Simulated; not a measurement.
# Ba4I4F4, r2SCAN: a self-consistent calculation at fixed positions

Program: an electronic-structure code (development build), plane waves with its own PAW datasets. The cell is disordered. It was generated, and needn't be a real material.

## Input

Lengths are in Å, energies in eV and positions fractional. Keys for the starting density, mixing and convergence are left out.

```yaml
crystal:
  lattice:
    - [7.074168, 1.266314, -0.541654]
    - [-0.361949, 7.013614, -0.252169]
    - [-1.456014, 1.000967, 7.965889]
  atoms:
    - { symbol: Ba, position: [0.639325, 0.472698, 0.448046] }
    - { symbol: Ba, position: [0.445202, 0.825118, 0.756685] }
    - { symbol: Ba, position: [0.374852, 0.3176, 0.998025] }
    - { symbol: Ba, position: [0.892948, 0.925879, 0.56869] }
    - { symbol: I, position: [0.267313, 0.193411, 0.407363] }
    - { symbol: I, position: [0.759877, 0.80879, 0.154163] }
    - { symbol: I, position: [0.895674, 0.540659, 0.91993] }
    - { symbol: I, position: [0.874494, 0.209026, 0.179893] }
    - { symbol: F, position: [0.856932, 0.234417, 0.793037] }
    - { symbol: F, position: [0.713351, 0.081687, 0.91847] }
    - { symbol: F, position: [0.164034, 0.60921, 0.454922] }
    - { symbol: F, position: [0.11999, 0.872017, 0.295722] }
kpoints:
  mp_grid: { grid: [3, 3, 3], shift: [0.5, 0.0, 0.5] }
magnetization:
  spin_polarized: false
scf:
  occupations: { method: cold, width: 0.039 }
  lower_state_search: "off"
hamiltonian:
  pseudopotentials: { kind: paw }
  xc: r2scan
basis:
  ecutwfc: 500
```

## Result

- Free energy: -57212.7825 eV per cell, -4767.7319 eV per atom (its zero depends on the PAW datasets)
- Energy extrapolated to zero smearing: -57212.7825 eV per cell
- Valence electrons: 136
- k-points at the start of the run: 14
- Spin: not polarised

Electrons near each atom are the smooth valence density's integral over a sphere (radii in Å: Ba 1.40, I 1.40, F 0.96). The spheres may overlap, only waves up to 11 Å⁻¹ are summed, and the values aren't ionic charges.

| Atom | Electrons |
|---|---|
| Ba 1 | 7.31 |
| Ba 2 | 7.32 |
| Ba 3 | 7.29 |
| Ba 4 | 7.30 |
| I 5 | 15.10 |
| I 6 | 15.10 |
| I 7 | 15.13 |
| I 8 | 15.14 |
| F 9 | 6.68 |
| F 10 | 6.71 |
| F 11 | 6.63 |
| F 12 | 6.67 |

Long-wave Fourier components of the smooth valence density, as the integral over the cell of the density times exp(-iG·r), in electrons:

| h k l | d, Å | Re | Im |
|---|---|---|---|
| 0 0 1 | 7.879 | 8.63 | -17.9 |
| 1 0 0 | 6.935 | 21.9 | 24.4 |
| 0 1 0 | 6.911 | 5.63 | -9.72 |
| 1 0 -1 | 5.973 | 8.40 | 41.5 |
| 0 1 1 | 5.567 | -9.04 | -10.3 |
| 1 1 0 | 5.323 | -7.89 | 0.96 |
| 0 1 -1 | 4.890 | -0.82 | 7.58 |
| 1 0 1 | 4.674 | 1.64 | 23.9 |
| 1 1 -1 | 4.598 | -14.0 | 1.45 |
| 1 -1 0 | 4.557 | 4.09 | 1.95 |
| 1 -1 -1 | 4.444 | -11.4 | 31.9 |
| 1 1 1 | 4.245 | -5.79 | -0.55 |
| 0 0 2 | 3.940 | 4.26 | 15.8 |
| 1 0 -2 | 3.850 | -25.7 | -9.29 |

This state isn't known to be the ground state.
